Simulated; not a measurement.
# Ba2Ni2F8, PBE: a self-consistent calculation at fixed positions

Program: an electronic-structure code (development build), plane waves with its own PAW datasets. The cell is a known structure type with other elements put in, then strained and with its atoms displaced. It was generated, and needn't be a real material.

## Input

Lengths are in Å, energies in eV and positions fractional. Keys for the starting density, mixing and convergence are left out.

```yaml
crystal:
  lattice:
    - [4.236727, -0.047606, 0.072926]
    - [2.201091, -7.395661, 0.087067]
    - [-0.101428, 0.040502, -5.948943]
  atoms:
    - { symbol: Ba, position: [0.178327, 0.672407, 0.054964] }
    - { symbol: Ba, position: [0.891375, 0.273515, 0.541486] }
    - { symbol: Ni, position: [0.584638, 0.825735, 0.487138] }
    - { symbol: Ni, position: [0.43079, 0.176411, 0.005002] }
    - { symbol: F, position: [0.286188, 0.413578, 0.780737] }
    - { symbol: F, position: [0.732877, 0.612608, 0.290081] }
    - { symbol: F, position: [0.349384, 0.3431, 0.2716] }
    - { symbol: F, position: [0.667683, 0.643129, 0.757671] }
    - { symbol: F, position: [0.544419, 0.960842, 0.167459] }
    - { symbol: F, position: [0.473804, 0.052166, 0.645577] }
    - { symbol: F, position: [0.903523, 0.162985, 0.975644] }
    - { symbol: F, position: [0.072917, 0.843215, 0.512039] }
kpoints:
  mp_grid: { grid: [5, 3, 3], shift: [0.5, 0.0, 0.5] }
magnetization:
  spin_polarized: false
scf:
  occupations: { method: fermi_dirac }
  lower_state_search: "off"
hamiltonian:
  pseudopotentials: { kind: paw }
  xc: pbe
basis:
  ecutwfc: 420
```

## Result

- Free energy: -30054.7075 eV per cell, -2504.5590 eV per atom (its zero depends on the PAW datasets)
- Energy extrapolated to zero smearing: -30054.5785 eV per cell
- Valence electrons: 112
- k-points at the start of the run: 23
- Spin: not polarised

Electrons near each atom are the smooth valence density's integral over a sphere (radii in Å: Ba 1.40, Ni 1.38, F 0.96). The spheres may overlap, only waves up to 11 Å⁻¹ are summed, and the values aren't ionic charges.

| Atom | Electrons |
|---|---|
| Ba 1 | 7.36 |
| Ba 2 | 7.34 |
| Ni 3 | 17.53 |
| Ni 4 | 17.52 |
| F 5 | 6.69 |
| F 6 | 6.72 |
| F 7 | 6.70 |
| F 8 | 6.68 |
| F 9 | 6.69 |
| F 10 | 6.70 |
| F 11 | 6.67 |
| F 12 | 6.65 |

Long-wave Fourier components of the smooth valence density, as its integral over the cell times exp(-iG·r), in electrons:

| h k l | d, Å | Re | Im |
|---|---|---|---|
| 0 1 0 | 7.370 | 11.6 | -1.03 |
| 0 0 1 | 5.946 | -1.92 | -1.18 |
| 0 1 -1 | 4.658 | -6.78 | -25.3 |
| 0 1 1 | 4.598 | 2.00 | -27.5 |
| 1 1 0 | 4.094 | -29.9 | 3.74 |
| 1 0 0 | 4.046 | -30.3 | 1.80 |
| 0 2 0 | 3.685 | -19.5 | -3.91 |
| 1 1 -1 | 3.431 | 0.55 | 14.7 |
| 1 0 -1 | 3.391 | -3.33 | -16.5 |
| 1 1 1 | 3.316 | 4.59 | 22.2 |
| 1 0 1 | 3.301 | 0.12 | -10.5 |
| 1 2 0 | 3.243 | 8.02 | -1.53 |
| 1 -1 0 | 3.173 | 3.66 | 1.97 |
| 0 2 -1 | 3.151 | -3.99 | -33.5 |

This state isn't known to be the ground state.
